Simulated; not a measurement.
# I3CsGe, PBE: a self-consistent calculation at fixed positions

Program: an electronic-structure code (development build), plane waves with its own PAW datasets. The cell matches entry 4123710 of the Crystallography Open Database, at 1.013 times its volume per atom.

## Input

Lengths are in Å, energies in eV and positions fractional. Keys for the starting density, mixing and convergence are left out.

```yaml
crystal:
  lattice:
    - [4.196587, 2.422896, 3.551398]
    - [-4.196587, 2.422896, 3.551398]
    - [0.0, -4.845802, 3.551398]
  atoms:
    - { symbol: I, position: [0.50693, 0.99874, 0.50693] }
    - { symbol: I, position: [0.50693, 0.50693, 0.99874] }
    - { symbol: I, position: [0.99874, 0.50693, 0.50693] }
    - { symbol: Cs, position: [0.01, 0.01, 0.01] }
    - { symbol: Ge, position: [0.53943, 0.53943, 0.53943] }
kpoints:
  mp_grid: { grid: [3, 3, 3], shift: [0.5, 0.5, 0.5] }
magnetization:
  spin_polarized: false
scf:
  occupations: { method: fermi_dirac }
  lower_state_search: "off"
hamiltonian:
  pseudopotentials: { kind: paw }
  xc: pbe
basis:
  ecutwfc: 420
```

## Result

- Free energy: -32508.5582 eV per cell, -6501.7116 eV per atom (its zero depends on the PAW datasets)
- Energy extrapolated to zero smearing: -32508.5575 eV per cell
- Valence electrons: 74
- k-points at the start of the run: 6
- Spin: not polarised

Electrons near each atom are the smooth valence density's integral over a sphere (radii in Å: I 1.40, Cs 1.40, Ge 1.40). The spheres may overlap, only waves up to 11 Å⁻¹ are summed, and the values aren't ionic charges.

| Atom | Electrons |
|---|---|
| I 1 | 15.10 |
| I 2 | 15.10 |
| I 3 | 15.10 |
| Cs 4 | 6.65 |
| Ge 5 | 12.55 |

Long-wave Fourier components of the smooth valence density, as its integral over the cell times exp(-iG·r), in electrons:

| h k l | d, Å | Re | Im |
|---|---|---|---|
| 0 0 1 | 6.004 | -20.2 | 4.02 |
| 0 1 0 | 6.004 | -20.2 | 4.02 |
| 1 0 0 | 6.004 | -20.2 | 4.02 |
| 0 1 1 | 4.297 | 1.85 | -6.18 |
| 1 0 1 | 4.297 | 1.85 | -6.18 |
| 1 1 0 | 4.297 | 1.85 | -6.18 |
| 0 1 -1 | 4.197 | 3.22 | 0.00 |
| 1 0 -1 | 4.197 | 3.22 | 0.00 |
| 1 -1 0 | 4.197 | 3.22 | 0.00 |
| 1 1 1 | 3.551 | 30.7 | 3.58 |
| 1 1 -1 | 3.440 | 27.6 | 1.39 |
| 1 -1 1 | 3.440 | 27.6 | 1.39 |
| 1 -1 -1 | 3.440 | 27.6 | -1.39 |
| 0 0 2 | 3.002 | 41.7 | -6.48 |

This state isn't known to be the ground state.
